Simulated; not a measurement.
# Rh2Si2, LDA with spin-orbit coupling: a self-consistent calculation at fixed positions

Program: an electronic-structure code (development build), plane waves with its own PAW datasets. The cell is a known structure type with other elements put in, at an estimated volume. It was generated, and needn't be a real material.

## Input

Lengths are in Å, energies in eV and positions fractional. Keys for the starting density, mixing and convergence are left out.

```yaml
crystal:
  lattice:
    - [1.861073, 3.223469, 0.0]
    - [-1.861073, 3.223469, 0.0]
    - [0.0, 0.0, 4.498055]
  atoms:
    - { symbol: Rh, position: [0.0, 0.0, 0.0], spin: 1, spin_axis: [0.5, 0.86603, 0.0] }
    - { symbol: Rh, position: [0.0, 0.0, 0.5], spin: 1, spin_axis: [0.5, 0.86603, 0.0] }
    - { symbol: Si, position: [0.33333, 0.33334, 0.25] }
    - { symbol: Si, position: [0.66666, 0.66667, 0.75] }
kpoints:
  mp_grid: { grid: [6, 6, 4], shift: [0.0, 0.0, 0.5] }
magnetization:
  noncollinear: true
  spin_orbit: true
scf:
  occupations: { method: cold, width: 0.0257 }
hamiltonian:
  pseudopotentials: { kind: paw_fr }
  xc: lda
basis:
  ecutwfc: 420
```

## Result

- Free energy: -13778.3198 eV per cell, -3444.5800 eV per atom (its zero depends on the PAW datasets)
- Energy extrapolated to zero smearing: -13778.3199 eV per cell
- Valence electrons: 42
- k-points at the start of the run: 72
- Spin: spinor wavefunctions
- Total spin moment of the cell: about (0.0, 0.1, 0.0) μB

Electrons near each atom are the smooth valence density's integral over a sphere (radii in Å: Rh 1.40, Si 1.40). The spheres may overlap, only waves up to 11 Å⁻¹ are summed, and the values aren't ionic charges. The spin moments are the program's own, under a smooth weight round each atom that overlaps its neighbours', so an atom can show some of a neighbour's spin and they needn't add up to the total.

| Atom | Electrons | Spin moment (x, y, z), μB |
|---|---|---|
| Rh 1 | 17.27 | 0.02, 0.03, 0.00 |
| Rh 2 | 17.27 | 0.02, 0.03, 0.00 |
| Si 3 | 3.87 | 0.00, 0.00, 0.00 |
| Si 4 | 3.87 | 0.00, 0.00, 0.00 |

Long-wave Fourier components of the smooth valence density, as its integral over the cell times exp(-iG·r), in electrons:

| h k l | d, Å | Re | Im |
|---|---|---|---|
| 0 1 0 | 3.224 | 21.4 | 0.00 |
| 1 0 0 | 3.224 | 21.4 | 0.00 |
| 1 1 0 | 3.224 | 21.4 | 0.00 |
| 0 1 1 | 2.620 | -1.12 | 0.00 |
| 0 1 -1 | 2.620 | 1.12 | 0.00 |
| 1 0 1 | 2.620 | -1.12 | 0.00 |
| 1 0 -1 | 2.620 | 1.12 | 0.00 |
| 1 1 1 | 2.620 | 1.12 | 0.00 |
| 1 1 -1 | 2.620 | -1.12 | 0.00 |
| 0 0 2 | 2.249 | 15.0 | 0.00 |
| 1 -1 0 | 1.861 | 11.5 | 0.00 |
| 2 1 0 | 1.861 | 11.5 | 0.00 |
| 1 2 0 | 1.861 | 11.5 | 0.00 |
| 0 1 2 | 1.845 | 11.5 | 0.00 |

This state isn't known to be the ground state.
